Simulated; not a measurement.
# Ga4P4Cs2Mo2S2, a composed functional: a self-consistent calculation at fixed positions

Program: an electronic-structure code (development build), plane waves with its own PAW datasets. The cell is a stack of two films. It was generated, and needn't be a real material.

## Input

Lengths are in Å, energies in eV and positions fractional. Keys for the starting density, mixing and convergence are left out.

```yaml
crystal:
  lattice:
    - [5.137821, 0.040851, 0.046814]
    - [0.034396, 4.377949, 0.038018]
    - [0.147451, 0.142216, 15.490115]
  atoms:
    - { symbol: Ga, position: [0.354701, 0.08271, 0.061818] }
    - { symbol: Ga, position: [0.85311, 0.569161, 0.182042] }
    - { symbol: Ga, position: [0.375041, 0.070852, 0.298478] }
    - { symbol: Ga, position: [0.855318, 0.586447, 0.413019] }
    - { symbol: P, position: [0.61038, 0.585029, 0.05609] }
    - { symbol: P, position: [0.108643, 0.078226, 0.177919] }
    - { symbol: P, position: [0.591951, 0.588625, 0.294374] }
    - { symbol: P, position: [0.108297, 0.086325, 0.411222] }
    - { symbol: Cs, position: [0.651262, 0.029144, 0.576021] }
    - { symbol: Cs, position: [0.153635, 0.506529, 0.907329] }
    - { symbol: Mo, position: [0.141812, 0.015001, 0.741887] }
    - { symbol: Mo, position: [0.648163, 0.509306, 0.744313] }
    - { symbol: S, position: [0.633792, 0.018219, 0.837806] }
    - { symbol: S, position: [0.150724, 0.520398, 0.638775] }
kpoints:
  mp_grid: { grid: [4, 4, 2], shift: [0.5, 0.5, 0.5] }
magnetization:
  spin_polarized: false
scf:
  occupations: { method: fermi_dirac }
  lower_state_search: "off"
hamiltonian:
  pseudopotentials: { kind: paw }
  xc: { exchange: r2scan, correlation: pbesol }
basis:
  ecutwfc: 500
```

## Result

- Free energy: -41384.6834 eV per cell, -2956.0488 eV per atom (its zero depends on the PAW datasets)
- Energy extrapolated to zero smearing: -41384.5155 eV per cell
- Valence electrons: 130
- k-points at the start of the run: 16
- Spin: not polarised

Electrons near each atom are the smooth valence density's integral over a sphere (radii in Å: Ga 1.40, P 1.39, Cs 1.40, Mo 1.40, S 1.32). The spheres may overlap, only waves up to 11 Å⁻¹ are summed, and the values aren't ionic charges.

| Atom | Electrons |
|---|---|
| Ga 1 | 12.06 |
| Ga 2 | 12.24 |
| Ga 3 | 12.31 |
| Ga 4 | 11.95 |
| P 5 | 4.45 |
| P 6 | 4.71 |
| P 7 | 4.79 |
| P 8 | 4.55 |
| Cs 9 | 6.73 |
| Cs 10 | 6.75 |
| Mo 11 | 12.23 |
| Mo 12 | 12.27 |
| S 13 | 5.25 |
| S 14 | 5.19 |

Long-wave Fourier components of the smooth valence density, as its integral over the cell times exp(-iG·r), in electrons:

| h k l | d, Å | Re | Im |
|---|---|---|---|
| 0 0 1 | 15.486 | 1.25 | -3.16 |
| 0 0 2 | 7.743 | -26.0 | -1.90 |
| 0 0 3 | 5.162 | 5.04 | -22.7 |
| 1 0 0 | 5.137 | -1.39 | 0.63 |
| 1 0 1 | 4.902 | -6.23 | -10.4 |
| 1 0 -1 | 4.849 | -8.89 | -11.0 |
| 0 1 0 | 4.377 | 0.03 | -0.76 |
| 1 0 2 | 4.317 | -0.94 | 0.25 |
| 1 0 -2 | 4.245 | 1.38 | -3.11 |
| 0 1 1 | 4.232 | 3.56 | -3.78 |
| 0 1 -1 | 4.193 | 1.25 | -4.30 |
| 0 0 4 | 3.872 | 4.29 | -1.07 |
| 0 1 2 | 3.840 | -1.75 | -2.52 |
| 0 1 -2 | 3.782 | 2.41 | 1.84 |

This state isn't known to be the ground state.
